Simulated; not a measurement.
# O6Be2Te2, r2SCAN: a self-consistent calculation at fixed positions

Program: an electronic-structure code (development build), plane waves with its own PAW datasets. The cell is a known structure type with other elements put in, at an estimated volume. It was generated, and needn't be a real material.

## Input

Lengths are in Å, energies in eV and positions fractional. Keys for the starting density, mixing and convergence are left out.

```yaml
crystal:
  lattice:
    - [4.033316, 0.0, 0.0]
    - [0.0, 5.173753, 0.0]
    - [-1.746131, 0.0, 5.932858]
  atoms:
    - { symbol: O, position: [0.179, 0.012, 0.326] }
    - { symbol: O, position: [0.821, 0.512, 0.674] }
    - { symbol: O, position: [0.821, 0.988, 0.674] }
    - { symbol: O, position: [0.179, 0.488, 0.326] }
    - { symbol: O, position: [0.657, 0.25, 0.108] }
    - { symbol: O, position: [0.343, 0.75, 0.892] }
    - { symbol: Be, position: [0.3382, 0.25, 0.6888] }
    - { symbol: Be, position: [0.6618, 0.75, 0.3112] }
    - { symbol: Te, position: [0.0704, 0.25, 0.1488] }
    - { symbol: Te, position: [0.9296, 0.75, 0.8512] }
kpoints:
  mp_grid: { grid: [5, 4, 3], shift: [0.5, 0.5, 0.0] }
magnetization:
  spin_polarized: false
scf:
  occupations: { method: gaussian, width: 0.0273 }
  lower_state_search: "off"
hamiltonian:
  pseudopotentials: { kind: paw }
  xc: r2scan
basis:
  ecutwfc: 500
```

## Result

- Free energy: -17568.5682 eV per cell, -1756.8568 eV per atom (its zero depends on the PAW datasets)
- Energy extrapolated to zero smearing: -17568.5682 eV per cell
- Valence electrons: 72
- k-points at the start of the run: 16
- Spin: not polarised

Electrons near each atom are the smooth valence density's integral over a sphere (radii in Å: O 0.95, Be 1.31, Te 1.40). The spheres may overlap, only waves up to 11 Å⁻¹ are summed, and the values aren't ionic charges.

| Atom | Electrons |
|---|---|
| O 1 | 6.00 |
| O 2 | 6.00 |
| O 3 | 6.00 |
| O 4 | 6.00 |
| O 5 | 6.06 |
| O 6 | 6.06 |
| Be 7 | 0.74 |
| Be 8 | 0.74 |
| Te 9 | 17.33 |
| Te 10 | 17.33 |

Long-wave Fourier components of the smooth valence density, as its integral over the cell times exp(-iG·r), in electrons:

| h k l | d, Å | Re | Im |
|---|---|---|---|
| 0 0 1 | 5.933 | 13.6 | 0.00 |
| 0 1 1 | 3.899 | -24.6 | 0.00 |
| 0 1 -1 | 3.899 | 24.6 | 0.00 |
| 1 0 0 | 3.869 | 22.7 | 0.00 |
| 1 0 -1 | 3.763 | 21.3 | 0.00 |
| 1 1 0 | 3.099 | -2.10 | 0.00 |
| 1 -1 0 | 3.099 | 2.10 | 0.00 |
| 1 1 -1 | 3.043 | 12.8 | 0.00 |
| 1 -1 -1 | 3.043 | -12.8 | 0.00 |
| 0 0 2 | 2.966 | -13.6 | 0.00 |
| 1 0 1 | 2.889 | -13.0 | 0.00 |
| 1 0 -2 | 2.760 | -22.0 | 0.00 |
| 0 2 0 | 2.587 | -8.48 | 0.00 |
| 0 1 2 | 2.573 | -22.5 | 0.00 |

This state isn't known to be the ground state.
